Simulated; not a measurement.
# Cu2Ag2S2, r2SCAN: a self-consistent calculation at fixed positions

Program: an electronic-structure code (development build), plane waves with its own PAW datasets. The cell matches entry 9011275 of the Crystallography Open Database, at 0.986 times its volume per atom. It carries a charge of +1 e.

## Input

Lengths are in Å, energies in eV and positions fractional. Keys for the starting density, mixing and convergence are left out.

```yaml
crystal:
  lattice:
    - [2.01973267, 3.29257725, 0.0]
    - [2.01973267, -3.29257725, 0.0]
    - [0.0, 0.0, -7.92865739]
  atoms:
    - { symbol: Cu, position: [0.4328, 0.5672, 0.7514] }
    - { symbol: Cu, position: [0.5672, 0.4328, 0.2514] }
    - { symbol: Ag, position: [0.995, 0.005, 0.5] }
    - { symbol: Ag, position: [0.005, 0.995, 0.0] }
    - { symbol: S, position: [0.7859, 0.2141, 0.7516] }
    - { symbol: S, position: [0.2141, 0.7859, 0.2516] }
kpoints:
  mp_grid: { grid: [5, 5, 3], shift: [0.0, 0.0, 0.5] }
magnetization:
  spin_polarized: true
scf:
  occupations: { method: fermi_dirac }
hamiltonian:
  pseudopotentials: { kind: paw }
  xc: r2scan
total_charge: 1
basis:
  ecutwfc: 500
```

## Result

- Free energy: -30293.9889 eV per cell, -5048.9981 eV per atom (its zero depends on the PAW datasets)
- Energy extrapolated to zero smearing: -30293.9444 eV per cell
- Valence electrons: 87
- k-points at the start of the run: 18
- Spin: collinear, with every site's spin moment under 0.01 μB

Electrons near each atom are the smooth valence density's integral over a sphere (radii in Å: Cu 1.40, Ag 1.40, S 1.32). The spheres may overlap, only waves up to 11 Å⁻¹ are summed, and the values aren't ionic charges.

| Atom | Electrons |
|---|---|
| Cu 1 | 18.62 |
| Cu 2 | 18.62 |
| Ag 3 | 17.94 |
| Ag 4 | 17.94 |
| S 5 | 5.46 |
| S 6 | 5.46 |

Long-wave Fourier components of the smooth valence density, as the integral over the cell of the density times exp(-iG·r), in electrons:

| h k l | d, Å | Re | Im |
|---|---|---|---|
| 0 0 2 | 3.964 | -9.91 | 0.71 |
| 0 1 0 | 3.443 | 0.98 | 0.00 |
| 1 0 0 | 3.443 | 0.98 | 0.00 |
| 1 -1 0 | 3.293 | 41.5 | 0.00 |
| 0 1 1 | 3.158 | -6.70 | 0.87 |
| 0 1 -1 | 3.158 | 6.70 | 0.87 |
| 1 0 1 | 3.158 | 6.70 | -0.87 |
| 1 0 -1 | 3.158 | -6.70 | -0.87 |
| 1 -1 1 | 3.041 | -24.2 | -1.38 |
| 1 -1 -1 | 3.041 | 24.2 | -1.38 |
| 0 1 2 | 2.600 | 46.4 | -0.42 |
| 0 1 -2 | 2.600 | 46.4 | 0.42 |
| 1 0 2 | 2.600 | 46.4 | -0.42 |
| 1 0 -2 | 2.600 | 46.4 | 0.42 |

This state isn't known to be the ground state.
